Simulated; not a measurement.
# H8Pt2Na4, PBE: a self-consistent calculation at fixed positions

Program: an electronic-structure code (development build), plane waves with its own PAW datasets. The cell is a slab in vacuum. It was generated, and needn't be a real material.

## Input

Lengths are in Å, energies in eV and positions fractional. Keys for the starting density, mixing and convergence are left out.

```yaml
crystal:
  lattice:
    - [8.840802, 0.0, 0.0]
    - [1.344, -4.938598, 0.0]
    - [0.0, 0.0, 21.06288488]
  atoms:
    - { symbol: H, position: [0.146725, 0.144607, 0.40355346] }
    - { symbol: H, position: [0.667578, 0.874733, 0.51897492] }
    - { symbol: H, position: [0.630997, 0.130924, 0.4221508] }
    - { symbol: H, position: [0.168067, 0.841886, 0.52957057] }
    - { symbol: H, position: [0.36921, 0.562376, 0.49069281] }
    - { symbol: H, position: [0.888703, 0.25411, 0.59644654] }
    - { symbol: H, position: [0.885307, 0.565495, 0.47017961] }
    - { symbol: H, position: [0.400651, 0.235256, 0.5835611] }
    - { symbol: Pt, position: [0.760943, 0.847989, 0.44448821] }
    - { symbol: Pt, position: [0.282235, 0.566076, 0.55800355] }
    - { symbol: Na, position: [0.123408, 0.699493, 0.4218004] }
    - { symbol: Na, position: [0.662272, 0.330451, 0.52448648] }
    - { symbol: Na, position: [0.403055, 0.003439, 0.47171992] }
    - { symbol: Na, position: [0.927201, 0.720445, 0.57809091] }
kpoints:
  mp_grid: { grid: [2, 4, 1], shift: [0.5, 0.5, 0.0] }
magnetization:
  spin_polarized: false
scf:
  occupations: { method: fermi_dirac }
  lower_state_search: "off"
hamiltonian:
  pseudopotentials: { kind: paw }
  xc: pbe
efield:
  axis: 3
  dipole_correction: true
basis:
  ecutwfc: 420
```

## Result

- Free energy: -31116.3174 eV per cell, -2222.5941 eV per atom (its zero depends on the PAW datasets)
- Energy extrapolated to zero smearing: -31116.3001 eV per cell
- Valence electrons: 80
- k-points at the start of the run: 4
- Spin: not polarised

Electrons near each atom are the smooth valence density's integral over a sphere (radii in Å: H 0.66, Pt 1.40, Na 1.40). The spheres may overlap, only waves up to 11 Å⁻¹ are summed, and the values aren't ionic charges.

| Atom | Electrons |
|---|---|
| H 1 | 0.56 |
| H 2 | 0.60 |
| H 3 | 0.70 |
| H 4 | 0.71 |
| H 5 | 0.68 |
| H 6 | 0.56 |
| H 7 | 0.69 |
| H 8 | 0.62 |
| Pt 9 | 17.05 |
| Pt 10 | 17.07 |
| Na 11 | 8.19 |
| Na 12 | 8.22 |
| Na 13 | 8.20 |
| Na 14 | 8.18 |

Long-wave Fourier components of the smooth valence density, as its integral over the cell times exp(-iG·r), in electrons:

| h k l | d, Å | Re | Im |
|---|---|---|---|
| 0 0 1 | 21.063 | -73.9 | 0.15 |
| 0 0 2 | 10.531 | 57.5 | -0.18 |
| 1 0 0 | 8.531 | 0.12 | 0.40 |
| 1 0 1 | 7.907 | 6.12 | -1.14 |
| 1 0 -1 | 7.907 | -3.72 | -0.32 |
| 0 0 3 | 7.021 | -34.9 | 0.03 |
| 1 0 2 | 6.629 | -13.9 | 2.34 |
| 1 0 -2 | 6.629 | 4.58 | 0.85 |
| 1 0 3 | 5.421 | 21.6 | -3.62 |
| 1 0 -3 | 5.421 | -3.32 | -1.75 |
| 0 0 4 | 5.266 | 11.6 | 0.29 |
| 0 1 0 | 4.939 | -3.85 | 24.1 |
| 1 1 0 | 4.864 | -2.93 | 30.1 |
| 0 1 1 | 4.808 | 6.31 | -31.1 |

This state isn't known to be the ground state.
